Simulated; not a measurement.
# Tm2Si4Ru4, r2SCAN: a self-consistent calculation at fixed positions

Program: an electronic-structure code (development build), plane waves with its own PAW datasets. The cell is strained, with displaced atoms. It was generated, and needn't be a real material.

## Input

Lengths are in Å, energies in eV and positions fractional. Keys for the starting density, mixing and convergence are left out.

```yaml
crystal:
  lattice:
    - [-2.137788, 6.384181, 4.865521]
    - [4.281612, -0.010639, 0.016604]
    - [2.11651, 2.13415, -4.882822]
  atoms:
    - { symbol: Tm, position: [0.984226, 0.035829, 0.989457], spin: 2.0 }
    - { symbol: Tm, position: [0.514812, 0.031352, 0.494694], spin: 2.0 }
    - { symbol: Si, position: [0.190983, 0.393807, 0.420144] }
    - { symbol: Si, position: [0.687776, 0.361323, 0.902874] }
    - { symbol: Si, position: [0.304299, 0.590641, 0.105667] }
    - { symbol: Si, position: [0.838907, 0.644326, 0.564348] }
    - { symbol: Ru, position: [0.373269, 0.249309, 0.884701], spin: 2.0 }
    - { symbol: Ru, position: [0.882002, 0.258971, 0.339005], spin: 2.0 }
    - { symbol: Ru, position: [0.126972, 0.752, 0.615764], spin: 2.0 }
    - { symbol: Ru, position: [0.614055, 0.798406, 0.120406], spin: 2.0 }
kpoints:
  mp_grid: { grid: [3, 5, 4], shift: [0.5, 0.0, 0.0] }
magnetization:
  spin_polarized: true
scf:
  occupations: { method: fermi_dirac }
hamiltonian:
  pseudopotentials: { kind: paw }
  xc: r2scan
basis:
  ecutwfc: 500
```

## Result

- Free energy: -51970.9241 eV per cell, -5197.0924 eV per atom (its zero depends on the PAW datasets)
- Energy extrapolated to zero smearing: -51970.7543 eV per cell
- Valence electrons: 126
- k-points at the start of the run: 31
- Spin: collinear
- Total spin moment of the cell: about 3.6 μB

Electrons near each atom are the smooth valence density's integral over a sphere (radii in Å: Tm 1.40, Si 1.40, Ru 1.40). The spheres may overlap, only waves up to 11 Å⁻¹ are summed, and the values aren't ionic charges. The spin moments are the program's own, from other spheres that don't overlap.

| Atom | Electrons | Spin moment, μB |
|---|---|---|
| Tm 1 | 20.70 | 1.67 |
| Tm 2 | 20.67 | 1.66 |
| Si 3 | 3.92 | 0.00 |
| Si 4 | 3.75 | 0.00 |
| Si 5 | 3.79 | 0.00 |
| Si 6 | 3.80 | 0.00 |
| Ru 7 | 15.12 | 0.06 |
| Ru 8 | 15.28 | 0.03 |
| Ru 9 | 15.27 | 0.02 |
| Ru 10 | 15.25 | 0.06 |

Long-wave Fourier components of the smooth valence density, as the integral over the cell of the density times exp(-iG·r), in electrons:

| h k l | d, Å | Re | Im |
|---|---|---|---|
| 1 0 0 | 7.797 | 0.33 | 2.29 |
| 0 0 1 | 5.185 | 2.15 | -2.51 |
| 1 0 -1 | 4.887 | -12.3 | 1.26 |
| 0 1 0 | 3.933 | 32.5 | -8.17 |
| 1 -1 -1 | 3.911 | 24.1 | 5.80 |
| 1 0 1 | 3.910 | 29.0 | 2.18 |
| 2 0 0 | 3.899 | 32.1 | 0.55 |
| 1 -1 0 | 3.768 | -4.55 | 6.40 |
| 0 1 1 | 3.744 | 0.99 | -4.95 |
| 2 0 -1 | 3.548 | -1.43 | 9.97 |
| 1 1 0 | 3.301 | -1.86 | 4.66 |
| 2 -1 -1 | 3.291 | -0.03 | 1.14 |
| 2 -1 0 | 3.027 | -3.59 | 2.29 |
| 1 1 1 | 3.012 | -3.44 | -4.09 |

This state isn't known to be the ground state. An open f shell has many self-consistent states, and a run often ends in a higher one.
